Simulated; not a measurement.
# Cu2Cr2S4, r2SCAN: a self-consistent calculation at fixed positions

Program: an electronic-structure code (development build), plane waves with its own PAW datasets. The cell is a known structure type with other elements put in, at an estimated volume. It was generated, and needn't be a real material.

## Input

Lengths are in Å, energies in eV and positions fractional. Keys for the starting density, mixing and convergence are left out.

```yaml
crystal:
  lattice:
    - [0.0, 5.28785886, 0.0]
    - [5.28785886, 0.0, 0.0]
    - [2.64392993, 2.64392993, -5.177216]
  atoms:
    - { symbol: Cu, position: [0.0, 0.0, 0.0] }
    - { symbol: Cu, position: [0.75, 0.25, 0.5] }
    - { symbol: Cr, position: [0.5, 0.5, 0.0] }
    - { symbol: Cr, position: [0.25, 0.75, 0.5] }
    - { symbol: S, position: [0.375, 0.393, 0.75] }
    - { symbol: S, position: [0.607, 0.125, 0.25] }
    - { symbol: S, position: [0.875, 0.857, 0.75] }
    - { symbol: S, position: [0.143, 0.625, 0.25] }
kpoints:
  mp_grid: { grid: [4, 4, 4], shift: [0.0, 0.0, 0.0] }
magnetization:
  spin_polarized: false
scf:
  occupations: { method: fermi_dirac, width: 0.0581 }
  lower_state_search: "off"
hamiltonian:
  pseudopotentials: { kind: paw }
  xc: r2scan
basis:
  ecutwfc: 500
```

## Result

- Free energy: -23653.5633 eV per cell, -2956.6954 eV per atom (its zero depends on the PAW datasets)
- Energy extrapolated to zero smearing: -23653.5110 eV per cell
- Valence electrons: 90
- k-points at the start of the run: 13
- Spin: not polarised

Electrons near each atom are the smooth valence density's integral over a sphere (radii in Å: Cu 1.40, Cr 1.40, S 1.32). The spheres may overlap, only waves up to 11 Å⁻¹ are summed, and the values aren't ionic charges.

| Atom | Electrons |
|---|---|
| Cu 1 | 18.65 |
| Cu 2 | 18.65 |
| Cr 3 | 13.80 |
| Cr 4 | 13.80 |
| S 5 | 5.58 |
| S 6 | 5.58 |
| S 7 | 5.58 |
| S 8 | 5.58 |

Long-wave Fourier components of the smooth valence density, as the integral over the cell of the density times exp(-iG·r), in electrons:

| h k l | d, Å | Re | Im |
|---|---|---|---|
| 0 1 0 | 4.709 | 4.52 | -4.52 |
| 0 1 1 | 4.709 | 4.52 | 4.52 |
| 1 0 0 | 4.709 | 4.52 | 4.52 |
| 1 0 1 | 4.709 | 4.52 | -4.52 |
| 1 1 0 | 3.031 | 48.0 | 10.7 |
| 1 -1 1 | 3.031 | 48.0 | 10.7 |
| 1 -1 -1 | 3.031 | 48.0 | -10.7 |
| 1 1 2 | 3.031 | 48.0 | -10.7 |
| 0 1 2 | 2.890 | 5.59 | -5.59 |
| 0 1 -1 | 2.890 | 5.59 | 5.59 |
| 1 0 2 | 2.890 | 5.59 | 5.59 |
| 1 0 -1 | 2.890 | 5.59 | -5.59 |
| 0 2 1 | 2.644 | 36.6 | 0.00 |
| 2 0 1 | 2.644 | 36.6 | 0.00 |

This state isn't known to be the ground state. Spin polarisation was switched off, and a magnetic state may lie much lower.
